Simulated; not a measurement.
# Te6Zr2F, PBEsol: a self-consistent calculation at fixed positions

Program: an electronic-structure code (development build), plane waves with its own PAW datasets. The cell is a crystal's, with a point defect. It was generated, and needn't be a real material.

## Input

Lengths are in Å, energies in eV and positions fractional. Keys for the starting density, mixing and convergence are left out.

```yaml
crystal:
  lattice:
    - [5.925913, -0.028926, -0.068818]
    - [-0.019267, 4.02831, 0.010541]
    - [-1.518168, 0.033707, 10.381146]
  atoms:
    - { symbol: Te, position: [0.740698, 0.234922, 0.558262] }
    - { symbol: Te, position: [0.277218, 0.7524, 0.450187] }
    - { symbol: Te, position: [0.402994, 0.253433, 0.167284] }
    - { symbol: Te, position: [0.57581, 0.731457, 0.839679] }
    - { symbol: Te, position: [0.911388, 0.239434, 0.141562] }
    - { symbol: Te, position: [0.120968, 0.722681, 0.834648] }
    - { symbol: Zr, position: [0.268137, 0.266472, 0.668209] }
    - { symbol: Zr, position: [0.701609, 0.748637, 0.344402] }
    - { symbol: F, position: [0.223415, 0.76267, 0.059655] }
kpoints:
  mp_grid: { grid: [3, 5, 2], shift: [0.0, 0.5, 0.5] }
magnetization:
  spin_polarized: false
scf:
  occupations: { method: fermi_dirac }
  lower_state_search: "off"
hamiltonian:
  pseudopotentials: { kind: paw }
  xc: pbesol
basis:
  ecutwfc: 420
```

## Result

- Free energy: -50469.7815 eV per cell, -5607.7535 eV per atom (its zero depends on the PAW datasets)
- Energy extrapolated to zero smearing: -50469.7183 eV per cell
- Valence electrons: 127
- k-points at the start of the run: 15
- Spin: not polarised

Electrons near each atom are the smooth valence density's integral over a sphere (radii in Å: Te 1.40, Zr 1.40, F 0.96). The spheres may overlap, only waves up to 11 Å⁻¹ are summed, and the values aren't ionic charges.

| Atom | Electrons |
|---|---|
| Te 1 | 14.12 |
| Te 2 | 14.12 |
| Te 3 | 13.99 |
| Te 4 | 14.09 |
| Te 5 | 13.96 |
| Te 6 | 14.15 |
| Zr 7 | 9.92 |
| Zr 8 | 9.82 |
| F 9 | 6.66 |

Long-wave Fourier components of the smooth valence density, as its integral over the cell times exp(-iG·r), in electrons:

| h k l | d, Å | Re | Im |
|---|---|---|---|
| 0 0 1 | 10.363 | -1.06 | -0.35 |
| 1 0 0 | 5.853 | -7.86 | -10.4 |
| 1 0 -1 | 5.476 | 0.35 | -7.40 |
| 0 0 2 | 5.181 | -4.24 | -5.71 |
| 1 0 1 | 4.787 | 11.2 | -6.45 |
| 1 0 -2 | 4.221 | 3.84 | 6.36 |
| 0 1 0 | 4.028 | -1.92 | 6.02 |
| 0 1 1 | 3.761 | -16.4 | 0.20 |
| 0 1 -1 | 3.748 | 13.3 | 7.32 |
| 1 0 2 | 3.610 | 2.50 | -6.06 |
| 0 0 3 | 3.454 | -35.5 | -9.16 |
| 1 -1 0 | 3.332 | -14.4 | 5.61 |
| 1 1 0 | 3.305 | 15.6 | -1.27 |
| 1 -1 -1 | 3.262 | 6.67 | 0.48 |

This state isn't known to be the ground state.
